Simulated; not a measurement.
# TbSb, a composed functional: a self-consistent calculation at fixed positions

Program: an electronic-structure code (development build), plane waves with its own PAW datasets. The cell is a known structure type with other elements put in, at an estimated volume. It was generated, and needn't be a real material.

## Input

Lengths are in Å, energies in eV and positions fractional. Keys for the starting density, mixing and convergence are left out.

```yaml
crystal:
  lattice:
    - [0.0, 3.006534, 3.006534]
    - [3.006534, 0.0, 3.006534]
    - [3.006534, 3.006534, 0.0]
  atoms:
    - { symbol: Tb, position: [0.0, 0.0, 0.0] }
    - { symbol: Sb, position: [0.5, 0.5, 0.5] }
kpoints:
  mp_grid: { grid: [5, 5, 5], shift: [0.0, 0.0, 0.0] }
magnetization:
  spin_polarized: false
scf:
  occupations: { method: fermi_dirac }
  lower_state_search: standard
hamiltonian:
  pseudopotentials: { kind: paw }
  xc: { exchange: r2scan, correlation: pbe }
basis:
  ecutwfc: 500
```

## Result

- Free energy: -16451.3895 eV per cell, -8225.6947 eV per atom (its zero depends on the PAW datasets)
- Energy extrapolated to zero smearing: -16451.3639 eV per cell
- Valence electrons: 34
- k-points at the start of the run: 63 (the crystal's symmetry wasn't imposed)
- Spin: not polarised

Electrons near each atom are the smooth valence density's integral over a sphere (radii in Å: Tb 1.40, Sb 1.40). The spheres may overlap, only waves up to 11 Å⁻¹ are summed, and the values aren't ionic charges.

| Atom | Electrons |
|---|---|
| Tb 1 | 16.80 |
| Sb 2 | 13.44 |

Long-wave Fourier components of the smooth valence density, as its integral over the cell times exp(-iG·r), in electrons:

| h k l | d, Å | Re | Im |
|---|---|---|---|
| 0 0 1 | 3.472 | 2.73 | 0.00 |
| 0 1 0 | 3.472 | 2.72 | 0.00 |
| 1 0 0 | 3.472 | 2.73 | 0.00 |
| 1 1 1 | 3.472 | 2.73 | 0.00 |
| 0 1 1 | 3.006 | 20.5 | 0.00 |
| 1 0 1 | 3.006 | 20.5 | 0.00 |
| 1 1 0 | 3.006 | 20.5 | 0.00 |
| 0 1 -1 | 2.126 | 14.5 | 0.00 |
| 1 0 -1 | 2.126 | 14.5 | 0.00 |
| 1 1 2 | 2.126 | 14.5 | 0.00 |
| 1 2 1 | 2.126 | 14.5 | 0.00 |
| 1 -1 0 | 2.126 | 14.5 | 0.00 |
| 2 1 1 | 2.126 | 14.5 | 0.00 |
| 0 1 2 | 1.813 | 1.57 | 0.00 |

This state isn't known to be the ground state.
